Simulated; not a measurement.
# ErY, a composed functional: a self-consistent calculation at fixed positions

Program: an electronic-structure code (development build), plane waves with its own PAW datasets. The cell is a known structure type with other elements put in, then strained and with its atoms displaced. It was generated, and needn't be a real material.

## Input

Lengths are in Å, energies in eV and positions fractional. Keys for the starting density, mixing and convergence are left out.

```yaml
crystal:
  lattice:
    - [3.758729, -0.016929, 0.030286]
    - [-0.016929, 3.659912, 0.01549]
    - [0.030286, 0.01549, 3.667543]
  atoms:
    - { symbol: Er, position: [0.984381, 0.027126, 0.015055] }
    - { symbol: "Y", position: [0.442145, 0.503261, 0.478683] }
kpoints:
  mp_grid: { grid: [5, 5, 5], shift: [0.5, 0.5, 0.0] }
magnetization:
  spin_polarized: false
scf:
  occupations: { method: fermi_dirac }
  lower_state_search: "off"
hamiltonian:
  pseudopotentials: { kind: paw }
  xc:
    exchange: { pbe: { weight: 1.0, kappa: 0.8, mu: 0.1699 } }
    correlation: pbesol
basis:
  ecutwfc: 420
```

## Result

- Free energy: -15859.4256 eV per cell, -7929.7128 eV per atom (its zero depends on the PAW datasets)
- Energy extrapolated to zero smearing: -15859.1754 eV per cell
- Valence electrons: 33
- k-points at the start of the run: 63
- Spin: not polarised

Electrons near each atom are the smooth valence density's integral over a sphere (radii in Å: Er 1.40, Y 1.40). The spheres may overlap, only waves up to 11 Å⁻¹ are summed, and the values aren't ionic charges.

| Atom | Electrons |
|---|---|
| Er 1 | 20.24 |
| Y 2 | 9.10 |

Long-wave Fourier components of the smooth valence density, as its integral over the cell times exp(-iG·r), in electrons:

| h k l | d, Å | Re | Im |
|---|---|---|---|
| 1 0 0 | 3.758 | 10.3 | -0.74 |
| 0 0 1 | 3.667 | 9.85 | -2.40 |
| 0 1 0 | 3.660 | 9.62 | -2.63 |
| 1 0 1 | 2.646 | 17.2 | 2.16 |
| 1 -1 0 | 2.634 | 16.9 | 5.18 |
| 1 1 0 | 2.610 | 17.3 | 0.51 |
| 1 0 -1 | 2.603 | 17.2 | 3.51 |
| 0 1 1 | 2.602 | 17.0 | -2.96 |
| 0 1 -1 | 2.579 | 17.3 | -1.65 |
| 1 -1 1 | 2.145 | 8.10 | 0.32 |
| 1 1 1 | 2.144 | 8.05 | -3.32 |
| 1 -1 -1 | 2.134 | 7.20 | 3.13 |
| 1 1 -1 | 2.109 | 7.82 | -0.41 |
| 2 0 0 | 1.879 | 11.3 | 3.55 |

This state isn't known to be the ground state.
